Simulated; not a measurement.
# Zn12Ho6, PBE: a self-consistent calculation at fixed positions

Program: an electronic-structure code (development build), plane waves with its own PAW datasets. The cell is a slab in vacuum. It was generated, and needn't be a real material.

## Input

Lengths are in Å, energies in eV and positions fractional. Keys for the starting density, mixing and convergence are left out.

```yaml
crystal:
  lattice:
    - [5.591526, 0.0, 0.0]
    - [-1.122285, -5.399942, 0.0]
    - [0.0, 0.0, 20.107286]
  atoms:
    - { symbol: Zn, position: [0.184482, 0.902813, 0.029554] }
    - { symbol: Zn, position: [0.926529, 0.168877, 0.224605] }
    - { symbol: Zn, position: [0.642715, 0.442794, 0.41135] }
    - { symbol: Zn, position: [0.562052, 0.336828, 0.027248] }
    - { symbol: Zn, position: [0.30518, 0.601256, 0.21981] }
    - { symbol: Zn, position: [0.031021, 0.844985, 0.403498] }
    - { symbol: Zn, position: [0.549002, 0.336883, 0.1555] }
    - { symbol: Zn, position: [0.3152, 0.584643, 0.350124] }
    - { symbol: Zn, position: [0.069941, 0.843348, 0.53954] }
    - { symbol: Zn, position: [0.182259, 0.931181, 0.146915] }
    - { symbol: Zn, position: [0.880269, 0.23013, 0.352038] }
    - { symbol: Zn, position: [0.585045, 0.446915, 0.535037] }
    - { symbol: Ho, position: [0.6858, 0.861905, 0.099507] }
    - { symbol: Ho, position: [0.323597, 0.071611, 0.290292] }
    - { symbol: Ho, position: [0.105743, 0.394644, 0.473885] }
    - { symbol: Ho, position: [0.115615, 0.384439, 0.106463] }
    - { symbol: Ho, position: [0.8379, 0.670491, 0.279313] }
    - { symbol: Ho, position: [0.591377, 0.941434, 0.466844] }
kpoints:
  mp_grid: { grid: [4, 4, 1], shift: [0.0, 0.5, 0.0] }
magnetization:
  spin_polarized: false
scf:
  occupations: { method: fermi_dirac }
  lower_state_search: "off"
hamiltonian:
  pseudopotentials: { kind: paw }
  xc: pbe
basis:
  ecutwfc: 420
```

## Result

- Free energy: -107730.9835 eV per cell, -5985.0546 eV per atom (its zero depends on the PAW datasets)
- Energy extrapolated to zero smearing: -107728.9560 eV per cell
- Valence electrons: 270
- k-points at the start of the run: 8
- Spin: not polarised

Electrons near each atom are the smooth valence density's integral over a sphere (radii in Å: Zn 1.40, Ho 1.40). The spheres may overlap, only waves up to 11 Å⁻¹ are summed, and the values aren't ionic charges.

| Atom | Electrons |
|---|---|
| Zn 1 | 11.13 |
| Zn 2 | 11.44 |
| Zn 3 | 11.59 |
| Zn 4 | 11.05 |
| Zn 5 | 11.49 |
| Zn 6 | 11.43 |
| Zn 7 | 11.43 |
| Zn 8 | 11.46 |
| Zn 9 | 11.04 |
| Zn 10 | 11.56 |
| Zn 11 | 11.52 |
| Zn 12 | 11.12 |
| Ho 13 | 18.97 |
| Ho 14 | 19.02 |
| Ho 15 | 19.02 |
| Ho 16 | 19.12 |
| Ho 17 | 19.04 |
| Ho 18 | 18.97 |

Long-wave Fourier components of the smooth valence density, as its integral over the cell times exp(-iG·r), in electrons:

| h k l | d, Å | Re | Im |
|---|---|---|---|
| 0 0 1 | 20.107 | -32.4 | -147 |
| 0 0 2 | 10.054 | 27.2 | -11.9 |
| 0 0 3 | 6.702 | -28.0 | -38.5 |
| 1 0 0 | 5.474 | 9.28 | -10.4 |
| 0 1 0 | 5.400 | -3.75 | -0.18 |
| 1 0 1 | 5.282 | -15.5 | -18.8 |
| 1 0 -1 | 5.282 | 1.06 | 0.83 |
| 0 1 1 | 5.215 | 9.44 | -6.17 |
| 0 1 -1 | 5.215 | 13.0 | -6.50 |
| 0 0 4 | 5.027 | 14.0 | -21.9 |
| 1 0 2 | 4.808 | -17.1 | 9.66 |
| 1 0 -2 | 4.808 | -1.73 | 2.80 |
| 0 1 2 | 4.757 | -4.19 | -5.22 |
| 0 1 -2 | 4.757 | 0.21 | 3.13 |

This state isn't known to be the ground state.
